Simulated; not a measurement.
# Bi3Se3As, BLYP: a self-consistent calculation at fixed positions

Program: an electronic-structure code (development build), plane waves with its own PAW datasets. The cell is a known structure type with other elements put in, at an estimated volume. It was generated, and needn't be a real material.

## Input

Lengths are in Å, energies in eV and positions fractional. Keys for the starting density, mixing and convergence are left out.

```yaml
crystal:
  lattice:
    - [5.033863, 2.906298, 2.412041]
    - [-5.033863, 2.906298, 2.412041]
    - [0.0, -5.812607, 2.412041]
  atoms:
    - { symbol: Bi, position: [0.2052, 0.2052, 0.5896] }
    - { symbol: Bi, position: [0.5896, 0.2052, 0.2052] }
    - { symbol: Bi, position: [0.2052, 0.5896, 0.2052] }
    - { symbol: Se, position: [0.6532, 0.6532, 0.0376] }
    - { symbol: Se, position: [0.0376, 0.6532, 0.6532] }
    - { symbol: Se, position: [0.6532, 0.0376, 0.6532] }
    - { symbol: As, position: [0.745, 0.745, 0.745] }
kpoints:
  mp_grid: { grid: [3, 3, 3], shift: [0.5, 0.5, 0.5] }
magnetization:
  spin_polarized: false
scf:
  occupations: { method: fermi_dirac }
  lower_state_search: "off"
hamiltonian:
  pseudopotentials: { kind: paw }
  xc: blyp
basis:
  ecutwfc: 420
```

## Result

- Free energy: -58579.9186 eV per cell, -8368.5598 eV per atom (its zero depends on the PAW datasets)
- Energy extrapolated to zero smearing: -58579.8091 eV per cell
- Valence electrons: 108
- k-points at the start of the run: 6
- Spin: not polarised

Electrons near each atom are the smooth valence density's integral over a sphere (radii in Å: Bi 1.40, Se 1.40, As 1.40). The spheres may overlap, only waves up to 11 Å⁻¹ are summed, and the values aren't ionic charges.

| Atom | Electrons |
|---|---|
| Bi 1 | 12.64 |
| Bi 2 | 12.64 |
| Bi 3 | 12.64 |
| Se 4 | 15.01 |
| Se 5 | 15.01 |
| Se 6 | 15.01 |
| As 7 | 14.41 |

Long-wave Fourier components of the smooth valence density, as its integral over the cell times exp(-iG·r), in electrons:

| h k l | d, Å | Re | Im |
|---|---|---|---|
| 0 0 1 | 5.568 | -6.31 | 16.1 |
| 0 1 0 | 5.568 | -6.31 | 16.1 |
| 1 0 0 | 5.568 | -6.31 | 16.1 |
| 0 1 -1 | 5.034 | 0.19 | 0.00 |
| 1 0 -1 | 5.034 | 0.19 | 0.00 |
| 1 -1 0 | 5.034 | 0.19 | 0.00 |
| 1 1 -1 | 3.734 | 10.0 | 12.2 |
| 1 -1 1 | 3.734 | 10.0 | 12.2 |
| 1 -1 -1 | 3.734 | 10.0 | -12.2 |
| 0 1 1 | 3.342 | -25.6 | 22.1 |
| 1 0 1 | 3.342 | -25.6 | 22.1 |
| 1 1 0 | 3.342 | -25.6 | 22.1 |
| 0 1 -2 | 2.999 | -4.23 | -3.75 |
| 0 2 -1 | 2.999 | -4.23 | 3.75 |

This state isn't known to be the ground state.
